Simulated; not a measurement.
# W2Cl6, PBE: a self-consistent calculation at fixed positions

Program: an electronic-structure code (development build), plane waves with its own PAW datasets. The cell is a known structure type with other elements put in, then strained and with its atoms displaced. It was generated, and needn't be a real material.

## Input

Lengths are in Å, energies in eV and positions fractional. Keys for the starting density, mixing and convergence are left out.

```yaml
crystal:
  lattice:
    - [3.337863, 6.220171, 0.075952]
    - [-4.036607, 6.623591, -0.273674]
    - [0.198416, -0.064784, 4.133856]
  atoms:
    - { symbol: W, position: [0.33434, 0.33898, 0.270587] }
    - { symbol: W, position: [0.674298, 0.673855, 0.751076] }
    - { symbol: Cl, position: [0.394572, 0.909674, 0.253982] }
    - { symbol: Cl, position: [0.107957, 0.307807, 0.755214] }
    - { symbol: Cl, position: [0.702551, 0.373155, 0.231532] }
    - { symbol: Cl, position: [0.597402, 0.100982, 0.759867] }
    - { symbol: Cl, position: [0.914845, 0.697292, 0.251838] }
    - { symbol: Cl, position: [0.315444, 0.589722, 0.754444] }
kpoints:
  mp_grid: { grid: [3, 3, 5], shift: [0.0, 0.5, 0.5] }
magnetization:
  spin_polarized: false
scf:
  occupations: { method: fermi_dirac }
  lower_state_search: "off"
hamiltonian:
  pseudopotentials: { kind: paw }
  xc: pbe
basis:
  ecutwfc: 420
```

## Result

- Free energy: -27244.1585 eV per cell, -3405.5198 eV per atom (its zero depends on the PAW datasets)
- Energy extrapolated to zero smearing: -27243.9865 eV per cell
- Valence electrons: 70
- k-points at the start of the run: 23
- Spin: not polarised

Electrons near each atom are the smooth valence density's integral over a sphere (radii in Å: W 1.40, Cl 1.28). The spheres may overlap, only waves up to 11 Å⁻¹ are summed, and the values aren't ionic charges.

| Atom | Electrons |
|---|---|
| W 1 | 11.82 |
| W 2 | 11.74 |
| Cl 3 | 6.11 |
| Cl 4 | 6.15 |
| Cl 5 | 6.11 |
| Cl 6 | 6.13 |
| Cl 7 | 6.13 |
| Cl 8 | 6.14 |

Long-wave Fourier components of the smooth valence density, as the integral over the cell of the density times exp(-iG·r), in electrons:

| h k l | d, Å | Re | Im |
|---|---|---|---|
| 0 1 0 | 6.665 | -15.2 | -0.90 |
| 1 1 0 | 6.392 | -15.5 | 2.33 |
| 1 0 0 | 6.077 | -15.0 | -0.39 |
| 0 0 1 | 4.119 | -0.19 | 0.10 |
| 1 2 0 | 3.866 | 9.14 | -3.47 |
| 0 1 -1 | 3.666 | 7.55 | 0.71 |
| 1 -1 0 | 3.659 | 8.18 | 0.07 |
| 2 1 0 | 3.522 | 7.58 | -0.28 |
| 1 0 1 | 3.519 | -6.79 | 0.97 |
| 1 1 -1 | 3.500 | -5.97 | 0.67 |
| 1 1 1 | 3.426 | 7.54 | -2.51 |
| 0 1 1 | 3.361 | -6.68 | -0.03 |
| 0 2 0 | 3.332 | -9.67 | 1.06 |
| 1 0 -1 | 3.310 | 7.01 | 1.87 |

This state isn't known to be the ground state.
